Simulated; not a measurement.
# SeCs2Br6, r2SCAN0: a self-consistent calculation at fixed positions

Program: an electronic-structure code (development build), plane waves with its own PAW datasets. The cell is a known structure type with other elements put in, then strained and with its atoms displaced. It was generated, and needn't be a real material.

## Input

Lengths are in Å, energies in eV and positions fractional. Keys for the starting density, mixing and convergence are left out.

```yaml
crystal:
  lattice:
    - [-0.153284, 5.186819, 5.314622]
    - [5.385824, -0.145453, 5.306791]
    - [5.22277, 5.015934, 0.017601]
  atoms:
    - { symbol: Se, position: [0.992621, 0.967408, 0.038801] }
    - { symbol: Cs, position: [0.24769, 0.27094, 0.235684] }
    - { symbol: Cs, position: [0.755107, 0.762725, 0.717361] }
    - { symbol: Br, position: [0.79704, 0.2138, 0.229671] }
    - { symbol: Br, position: [0.256453, 0.756556, 0.209847] }
    - { symbol: Br, position: [0.242664, 0.76532, 0.765224] }
    - { symbol: Br, position: [0.769022, 0.238497, 0.742574] }
    - { symbol: Br, position: [0.225509, 0.233738, 0.775141] }
    - { symbol: Br, position: [0.749928, 0.747428, 0.254077] }
kpoints:
  mp_grid: { grid: [2, 2, 2], shift: [0, 0, 0] }
magnetization:
  spin_polarized: false
scf:
  occupations: { method: fermi_dirac }
hamiltonian:
  pseudopotentials: { kind: paw }
  xc: r2scan0
basis:
  ecutwfc: 500
```

## Result

The hybrid ran on the mesh above. Its free energy and density were then corrected to a 3×3×3 mesh, by adding the change that an r2SCAN run showed between the two meshes.

- Free energy: -33612.1403 eV per cell, -3734.6823 eV per atom (its zero depends on the PAW datasets)
- Valence electrons: 76
- k-points at the start of the run: 8
- Spin: not polarised

Electrons near each atom are the smooth valence density's integral over a sphere (radii in Å: Se 1.40, Cs 1.40, Br 1.40). The spheres may overlap, only waves up to 11 Å⁻¹ are summed, and the values aren't ionic charges.

| Atom | Electrons |
|---|---|
| Se 1 | 14.98 |
| Cs 2 | 6.68 |
| Cs 3 | 6.69 |
| Br 4 | 6.15 |
| Br 5 | 6.18 |
| Br 6 | 6.12 |
| Br 7 | 6.09 |
| Br 8 | 6.09 |
| Br 9 | 6.10 |

Long-wave Fourier components of the smooth valence density, as its integral over the cell times exp(-iG·r), in electrons:

| h k l | d, Å | Re | Im |
|---|---|---|---|
| 1 0 0 | 6.228 | 17.7 | 0.40 |
| 0 1 0 | 6.215 | 16.5 | 2.88 |
| 1 1 1 | 5.990 | 17.5 | 0.35 |
| 0 0 1 | 5.963 | 16.0 | -2.99 |
| 0 1 1 | 5.374 | 12.4 | -0.49 |
| 1 1 0 | 5.302 | 11.8 | 2.05 |
| 1 0 1 | 5.167 | 11.9 | -6.31 |
| 1 -1 0 | 3.841 | 13.1 | 1.34 |
| 1 2 1 | 3.778 | 12.5 | 1.69 |
| 1 0 -1 | 3.770 | 12.3 | 0.04 |
| 2 1 1 | 3.710 | 12.4 | -1.43 |
| 0 1 -1 | 3.691 | 11.2 | 3.30 |
| 1 1 2 | 3.618 | 12.2 | -3.19 |
| 0 2 1 | 3.280 | 9.22 | 1.33 |

This state isn't known to be the ground state.
